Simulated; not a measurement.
# BaTiSi2O6, LDA: a self-consistent calculation at fixed positions

Program: an electronic-structure code (development build), plane waves with its own PAW datasets. The cell is a known structure type with other elements put in, at an estimated volume. It was generated, and needn't be a real material.

## Input

Lengths are in Å, energies in eV and positions fractional. Keys for the starting density, mixing and convergence are left out.

```yaml
crystal:
  lattice:
    - [2.6414057, 4.57504904, 0.0]
    - [-2.6414057, 4.57504904, 0.0]
    - [-2.6414057, 1.52501301, 5.74682161]
  atoms:
    - { symbol: Ba, position: [0.0, 0.0, 0.0] }
    - { symbol: Ti, position: [0.5, 0.0, 0.5] }
    - { symbol: Si, position: [0.7658, 0.4684, 0.2974] }
    - { symbol: Si, position: [0.2342, 0.5316, 0.7026] }
    - { symbol: O, position: [0.0767, 0.2869, 0.2905] }
    - { symbol: O, position: [0.6364, 0.7862, 0.2905] }
    - { symbol: O, position: [0.5774, 0.3459, 0.2905] }
    - { symbol: O, position: [0.9233, 0.7131, 0.7095] }
    - { symbol: O, position: [0.3636, 0.2138, 0.7095] }
    - { symbol: O, position: [0.4226, 0.6541, 0.7095] }
kpoints:
  mp_grid: { grid: [4, 5, 3], shift: [0.5, 0.0, 0.5] }
magnetization:
  spin_polarized: false
scf:
  occupations: { method: fermi_dirac, width: 0.0578 }
hamiltonian:
  pseudopotentials: { kind: paw }
  xc: lda
basis:
  ecutwfc: 420
```

## Result

- Free energy: -12784.6756 eV per cell, -1278.4676 eV per atom (its zero depends on the PAW datasets)
- Energy extrapolated to zero smearing: -12784.6207 eV per cell
- Valence electrons: 66
- k-points at the start of the run: 30
- Spin: not polarised

Electrons near each atom are the smooth valence density's integral over a sphere (radii in Å: Ba 1.40, Ti 1.40, Si 1.40, O 0.95). The spheres may overlap, only waves up to 11 Å⁻¹ are summed, and the values aren't ionic charges.

| Atom | Electrons |
|---|---|
| Ba 1 | 7.31 |
| Ti 2 | 11.55 |
| Si 3 | 9.13 |
| Si 4 | 9.13 |
| O 5 | 5.95 |
| O 6 | 5.95 |
| O 7 | 5.95 |
| O 8 | 5.95 |
| O 9 | 5.95 |
| O 10 | 5.95 |

Long-wave Fourier components of the smooth valence density, as its integral over the cell times exp(-iG·r), in electrons:

| h k l | d, Å | Re | Im |
|---|---|---|---|
| 0 0 1 | 5.747 | -13.1 | 0.00 |
| 0 1 1 | 4.422 | -9.98 | 0.00 |
| 1 0 0 | 4.422 | -9.98 | 0.00 |
| 1 1 0 | 4.422 | -9.98 | 0.00 |
| 0 1 0 | 4.041 | 4.50 | 0.00 |
| 1 0 -1 | 4.041 | 4.50 | 0.00 |
| 1 1 1 | 4.041 | 4.50 | 0.00 |
| 0 1 2 | 3.137 | 21.6 | 0.00 |
| 1 0 1 | 3.137 | 21.6 | 0.00 |
| 1 1 -1 | 3.137 | 21.6 | 0.00 |
| 0 0 2 | 2.873 | -14.6 | 0.00 |
| 0 1 -1 | 2.754 | 4.95 | 0.00 |
| 1 0 -2 | 2.754 | 4.95 | 0.00 |
| 1 1 2 | 2.754 | 4.95 | 0.00 |

This state isn't known to be the ground state.
